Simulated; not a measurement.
# TlOs, a composed functional: a self-consistent calculation at fixed positions

Program: an electronic-structure code (development build), plane waves with its own PAW datasets. The cell is a known structure type with other elements put in, at an estimated volume. It was generated, and needn't be a real material.

## Input

Lengths are in Å, energies in eV and positions fractional. Keys for the starting density, mixing and convergence are left out.

```yaml
crystal:
  lattice:
    - [-2.66800502, 2.83024872, 0.0]
    - [2.66800502, 0.0, 3.13155845]
    - [2.66800502, 2.83024872, 0.0]
  atoms:
    - { symbol: Tl, position: [0.0, 0.0, 0.0] }
    - { symbol: Os, position: [0.5, 0.0, 0.5] }
kpoints:
  mp_grid: { grid: [5, 6, 5], shift: [0.0, 0.0, 0.0] }
magnetization:
  spin_polarized: false
scf:
  occupations: { method: fermi_dirac, width: 0.09 }
  lower_state_search: "off"
hamiltonian:
  pseudopotentials: { kind: paw }
  xc: { exchange: b88, correlation: vwn5 }
basis:
  ecutwfc: 420
```

## Result

- Free energy: -23092.7402 eV per cell, -11546.3701 eV per atom (its zero depends on the PAW datasets)
- Energy extrapolated to zero smearing: -23092.6741 eV per cell
- Valence electrons: 29
- k-points at the start of the run: 48
- Spin: not polarised

Electrons near each atom are the smooth valence density's integral over a sphere (radii in Å: Tl 1.40, Os 1.40). The spheres may overlap, only waves up to 11 Å⁻¹ are summed, and the values aren't ionic charges.

| Atom | Electrons |
|---|---|
| Tl 1 | 11.48 |
| Os 2 | 14.60 |

Long-wave Fourier components of the smooth valence density, as its integral over the cell times exp(-iG·r), in electrons:

| h k l | d, Å | Re | Im |
|---|---|---|---|
| 0 0 1 | 3.300 | -2.37 | 0.00 |
| 0 1 1 | 3.300 | -2.37 | 0.00 |
| 1 0 0 | 3.300 | -2.37 | 0.00 |
| 1 -1 0 | 3.300 | -2.37 | 0.00 |
| 0 1 0 | 3.132 | 16.7 | 0.00 |
| 1 0 1 | 2.830 | 15.0 | 0.00 |
| 1 -1 -1 | 2.668 | 13.9 | 0.00 |
| 1 1 1 | 2.100 | 9.85 | 0.00 |
| 1 -1 1 | 2.100 | 9.85 | 0.00 |
| 1 0 -1 | 2.031 | 9.25 | 0.00 |
| 1 -2 -1 | 2.031 | 9.25 | 0.00 |
| 0 1 2 | 1.941 | 8.47 | 0.00 |
| 2 -1 0 | 1.941 | 8.47 | 0.00 |
| 0 1 -1 | 1.839 | -1.18 | 0.00 |

This state isn't known to be the ground state.
